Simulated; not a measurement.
# O8Br2B4Pr2, PBE: a self-consistent calculation at fixed positions

Program: an electronic-structure code (development build), plane waves with its own PAW datasets. The cell is a slab in vacuum. It was generated, and needn't be a real material.

## Input

Lengths are in Å, energies in eV and positions fractional. Keys for the starting density, mixing and convergence are left out.

```yaml
crystal:
  lattice:
    - [8.389561, 0.0, 0.0]
    - [0.782724, -6.87604, 0.0]
    - [0.0, 0.0, 12.356433]
  atoms:
    - { symbol: O, position: [0.202217, 0.514698, 0.183001] }
    - { symbol: O, position: [0.828692, 0.315989, 0.081046] }
    - { symbol: Br, position: [0.451349, 0.788567, 0.023504] }
    - { symbol: Br, position: [0.557654, 0.054265, 0.244677] }
    - { symbol: B, position: [0.161002, 0.456524, 0.288284] }
    - { symbol: B, position: [0.873578, 0.155303, 0.303614] }
    - { symbol: O, position: [0.200501, 0.263296, 0.313908] }
    - { symbol: O, position: [0.845985, 0.357296, 0.275697] }
    - { symbol: O, position: [0.209109, 0.191604, 0.082096] }
    - { symbol: O, position: [0.807211, 0.646032, 0.178774] }
    - { symbol: O, position: [0.08666, 0.832584, 0.028423] }
    - { symbol: O, position: [0.931774, 0.001965, 0.232389] }
    - { symbol: B, position: [0.201607, 0.378539, 0.087803] }
    - { symbol: B, position: [0.812915, 0.464071, 0.181983] }
    - { symbol: Pr, position: [0.237397, 0.904423, 0.205324] }
    - { symbol: Pr, position: [0.785587, 0.94084, 0.046422] }
kpoints:
  mp_grid: { grid: [2, 3, 1], shift: [0.0, 0.5, 0.0] }
magnetization:
  spin_polarized: false
scf:
  occupations: { method: fermi_dirac }
  lower_state_search: "off"
hamiltonian:
  pseudopotentials: { kind: paw }
  xc: pbe
basis:
  ecutwfc: 420
```

## Result

- Free energy: -24600.6331 eV per cell, -1537.5396 eV per atom (its zero depends on the PAW datasets)
- Energy extrapolated to zero smearing: -24600.1289 eV per cell
- Valence electrons: 100
- k-points at the start of the run: 4
- Spin: not polarised

Electrons near each atom are the smooth valence density's integral over a sphere (radii in Å: O 0.95, Br 1.40, B 1.15, Pr 1.40). The spheres may overlap, only waves up to 11 Å⁻¹ are summed, and the values aren't ionic charges.

| Atom | Electrons |
|---|---|
| O 1 | 5.86 |
| O 2 | 5.53 |
| Br 3 | 6.05 |
| Br 4 | 6.04 |
| B 5 | 3.99 |
| B 6 | 3.65 |
| O 7 | 5.69 |
| O 8 | 5.92 |
| O 9 | 5.79 |
| O 10 | 5.88 |
| O 11 | 5.37 |
| O 12 | 5.69 |
| B 13 | 3.99 |
| B 14 | 5.11 |
| Pr 15 | 10.19 |
| Pr 16 | 10.15 |

Long-wave Fourier components of the smooth valence density, as its integral over the cell times exp(-iG·r), in electrons:

| h k l | d, Å | Re | Im |
|---|---|---|---|
| 0 0 1 | 12.356 | 42.4 | -67.0 |
| 1 0 0 | 8.336 | 19.9 | -2.35 |
| 1 0 1 | 6.910 | 2.95 | -13.0 |
| 1 0 -1 | 6.910 | 9.78 | 17.8 |
| 0 1 0 | 6.876 | 15.4 | -2.11 |
| 0 0 2 | 6.178 | -15.4 | -30.2 |
| 0 1 1 | 6.008 | 3.04 | 4.29 |
| 0 1 -1 | 6.008 | 18.3 | 16.7 |
| 1 1 0 | 5.626 | -2.62 | -5.69 |
| 1 1 1 | 5.120 | -3.29 | 4.01 |
| 1 1 -1 | 5.120 | 8.10 | -3.66 |
| 1 -1 0 | 5.032 | -3.17 | 6.54 |
| 1 0 2 | 4.963 | -4.58 | -1.90 |
| 1 0 -2 | 4.963 | -6.96 | 10.5 |

This state isn't known to be the ground state.
